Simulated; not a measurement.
# Al4Sr, PBE: a self-consistent calculation at fixed positions

Program: an electronic-structure code (development build), plane waves with its own PAW datasets. The cell is strained, with displaced atoms. It was generated, and needn't be a real material.

## Input

Lengths are in Å, energies in eV and positions fractional. Keys for the starting density, mixing and convergence are left out.

```yaml
crystal:
  lattice:
    - [-0.002798, 4.434312, -0.005423]
    - [4.485166, -0.002798, -0.042071]
    - [2.293696, 2.222527, -5.653842]
  atoms:
    - { symbol: Al, position: [0.826019, 0.240217, 0.460059] }
    - { symbol: Al, position: [0.262255, 0.759083, 0.53083] }
    - { symbol: Al, position: [0.332679, 0.381215, 0.234994] }
    - { symbol: Al, position: [0.578148, 0.615331, 0.788332] }
    - { symbol: Sr, position: [0.034953, 0.966039, 0.015508] }
kpoints:
  mp_grid: { grid: [5, 4, 3], shift: [0.0, 0.0, 0.0] }
magnetization:
  spin_polarized: false
scf:
  occupations: { method: fermi_dirac }
  lower_state_search: "off"
hamiltonian:
  pseudopotentials: { kind: paw }
  xc: pbe
basis:
  ecutwfc: 420
```

## Result

- Free energy: -5693.8707 eV per cell, -1138.7741 eV per atom (its zero depends on the PAW datasets)
- Energy extrapolated to zero smearing: -5693.8452 eV per cell
- Valence electrons: 22
- k-points at the start of the run: 31
- Spin: not polarised

Electrons near each atom are the smooth valence density's integral over a sphere (radii in Å: Al 1.40, Sr 1.40). The spheres may overlap, only waves up to 11 Å⁻¹ are summed, and the values aren't ionic charges.

| Atom | Electrons |
|---|---|
| Al 1 | 2.15 |
| Al 2 | 2.04 |
| Al 3 | 2.35 |
| Al 4 | 2.15 |
| Sr 5 | 8.09 |

Long-wave Fourier components of the smooth valence density, as its integral over the cell times exp(-iG·r), in electrons:

| h k l | d, Å | Re | Im |
|---|---|---|---|
| 0 0 1 | 5.629 | 4.50 | -0.92 |
| 0 1 1 | 4.193 | 3.46 | 0.88 |
| 0 1 0 | 4.140 | 4.36 | 1.32 |
| 1 0 1 | 4.129 | 3.95 | -2.45 |
| 1 0 0 | 4.122 | 4.86 | -2.09 |
| 1 -1 0 | 3.155 | 4.46 | -1.27 |
| 1 1 1 | 3.151 | 4.83 | 0.16 |
| 0 1 2 | 2.905 | 5.31 | 0.06 |
| 1 0 2 | 2.868 | 4.17 | -1.57 |
| 1 0 -1 | 2.861 | 4.45 | -0.16 |
| 0 1 -1 | 2.852 | 4.71 | 1.34 |
| 0 0 2 | 2.815 | 4.04 | -0.67 |
| 1 1 2 | 2.767 | 4.86 | -0.96 |
| 1 -1 -1 | 2.766 | 4.48 | -1.49 |

This state isn't known to be the ground state.
